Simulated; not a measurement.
# Br6Au2Rb2, PBEsol: a self-consistent calculation at fixed positions

Program: an electronic-structure code (development build), plane waves with its own PAW datasets. The cell is strained, with displaced atoms. It was generated, and needn't be a real material.

## Input

Lengths are in Å, energies in eV and positions fractional. Keys for the starting density, mixing and convergence are left out.

```yaml
crystal:
  lattice:
    - [0.021835, 7.125613, 0.045835]
    - [3.197129, -3.518468, 5.643415]
    - [5.370893, 3.544153, -5.608214]
  atoms:
    - { symbol: Br, position: [0.289682, 0.21488, 0.633247] }
    - { symbol: Br, position: [0.703575, 0.785287, 0.375031] }
    - { symbol: Au, position: [0.001197, 0.000826, 0.001584] }
    - { symbol: Rb, position: [0.758683, 0.270504, 0.74575] }
    - { symbol: Rb, position: [0.244031, 0.727227, 0.255354] }
    - { symbol: Au, position: [0.501908, 0.496214, 0.490409] }
    - { symbol: Br, position: [0.27668, 0.253589, 0.1699] }
    - { symbol: Br, position: [0.198334, 0.741173, 0.835194] }
    - { symbol: Br, position: [0.725868, 0.75199, 0.833326] }
    - { symbol: Br, position: [0.809671, 0.252759, 0.163878] }
kpoints:
  mp_grid: { grid: [3, 3, 3], shift: [0.0, 0.5, 0.0] }
magnetization:
  spin_polarized: false
scf:
  occupations: { method: fermi_dirac }
  lower_state_search: "off"
hamiltonian:
  pseudopotentials: { kind: paw }
  xc: pbesol
basis:
  ecutwfc: 420
```

## Result

- Free energy: -48875.1160 eV per cell, -4887.5116 eV per atom (its zero depends on the PAW datasets)
- Energy extrapolated to zero smearing: -48875.1148 eV per cell
- Valence electrons: 98
- k-points at the start of the run: 14
- Spin: not polarised

Electrons near each atom are the smooth valence density's integral over a sphere (radii in Å: Br 1.40, Au 1.40, Rb 1.40). The spheres may overlap, only waves up to 11 Å⁻¹ are summed, and the values aren't ionic charges.

| Atom | Electrons |
|---|---|
| Br 1 | 6.13 |
| Br 2 | 6.20 |
| Au 3 | 17.93 |
| Rb 4 | 7.43 |
| Rb 5 | 7.43 |
| Au 6 | 17.91 |
| Br 7 | 6.08 |
| Br 8 | 6.05 |
| Br 9 | 6.08 |
| Br 10 | 6.09 |

Long-wave Fourier components of the smooth valence density, as its integral over the cell times exp(-iG·r), in electrons:

| h k l | d, Å | Re | Im |
|---|---|---|---|
| 0 0 1 | 7.439 | 3.35 | -1.02 |
| 0 1 0 | 6.230 | 0.04 | -0.49 |
| 1 0 0 | 6.062 | -0.41 | -0.09 |
| 1 -1 1 | 5.994 | 0.03 | -0.53 |
| 0 1 -1 | 5.653 | 28.3 | -0.82 |
| 1 0 1 | 5.462 | 28.8 | 0.57 |
| 1 -1 0 | 5.418 | 28.7 | 0.34 |
| 0 1 1 | 4.212 | 29.8 | 0.97 |
| 1 0 -1 | 4.187 | 37.3 | -1.12 |
| 1 -1 2 | 4.162 | 36.4 | 0.60 |
| 1 1 0 | 3.730 | 29.0 | -0.03 |
| 0 0 2 | 3.719 | 8.57 | 1.52 |
| 0 1 -2 | 3.702 | 23.2 | 2.07 |
| 1 -2 1 | 3.684 | 28.9 | 0.26 |

This state isn't known to be the ground state.
